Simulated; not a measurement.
# Pd2Si2Nd, a composed functional: a self-consistent calculation at fixed positions

Program: an electronic-structure code (development build), plane waves with its own PAW datasets. The cell is a known structure type with other elements put in, at an estimated volume. It was generated, and needn't be a real material.

## Input

Lengths are in Å, energies in eV and positions fractional. Keys for the starting density, mixing and convergence are left out.

```yaml
crystal:
  lattice:
    - [0.0, 4.200194, 0.0]
    - [4.200194, 0.0, 0.0]
    - [2.100097, 2.100097, -4.97563]
  atoms:
    - { symbol: Pd, position: [0.75, 0.25, 0.5] }
    - { symbol: Pd, position: [0.25, 0.75, 0.5] }
    - { symbol: Si, position: [0.375, 0.375, 0.25] }
    - { symbol: Si, position: [0.625, 0.625, 0.75] }
    - { symbol: Nd, position: [0.0, 0.0, 0.0] }
kpoints:
  mp_grid: { grid: [5, 5, 4], shift: [0.0, 0.0, 0.5] }
magnetization:
  spin_polarized: false
scf:
  occupations: { method: methfessel_paxton, width: 0.0603 }
  lower_state_search: "off"
hamiltonian:
  pseudopotentials: { kind: paw }
  xc: { exchange: rpbe, correlation: lda }
basis:
  ecutwfc: 420
```

## Result

- Free energy: -22782.2289 eV per cell, -4556.4458 eV per atom (its zero depends on the PAW datasets)
- Energy extrapolated to zero smearing: -22782.2271 eV per cell
- Valence electrons: 58
- k-points at the start of the run: 30
- Spin: not polarised

Electrons near each atom are the smooth valence density's integral over a sphere (radii in Å: Pd 1.40, Si 1.40, Nd 1.40). The spheres may overlap, only waves up to 11 Å⁻¹ are summed, and the values aren't ionic charges.

| Atom | Electrons |
|---|---|
| Pd 1 | 17.62 |
| Pd 2 | 17.62 |
| Si 3 | 3.69 |
| Si 4 | 3.69 |
| Nd 5 | 11.55 |

Long-wave Fourier components of the smooth valence density, as its integral over the cell times exp(-iG·r), in electrons:

| h k l | d, Å | Re | Im |
|---|---|---|---|
| 0 0 1 | 4.976 | -20.2 | 0.00 |
| 0 1 0 | 3.870 | 5.86 | 0.00 |
| 0 1 1 | 3.870 | 5.86 | 0.00 |
| 1 0 0 | 3.870 | 5.86 | 0.00 |
| 1 0 1 | 3.870 | 5.86 | 0.00 |
| 1 1 1 | 2.970 | -14.6 | 0.00 |
| 1 -1 0 | 2.970 | -14.6 | 0.00 |
| 0 1 2 | 2.603 | 6.30 | 0.00 |
| 0 1 -1 | 2.603 | 6.30 | 0.00 |
| 1 0 2 | 2.603 | 6.30 | 0.00 |
| 1 0 -1 | 2.603 | 6.30 | 0.00 |
| 1 1 0 | 2.550 | 25.4 | 0.00 |
| 1 1 2 | 2.550 | 25.4 | 0.00 |
| 1 -1 1 | 2.550 | 25.4 | 0.00 |

This state isn't known to be the ground state.
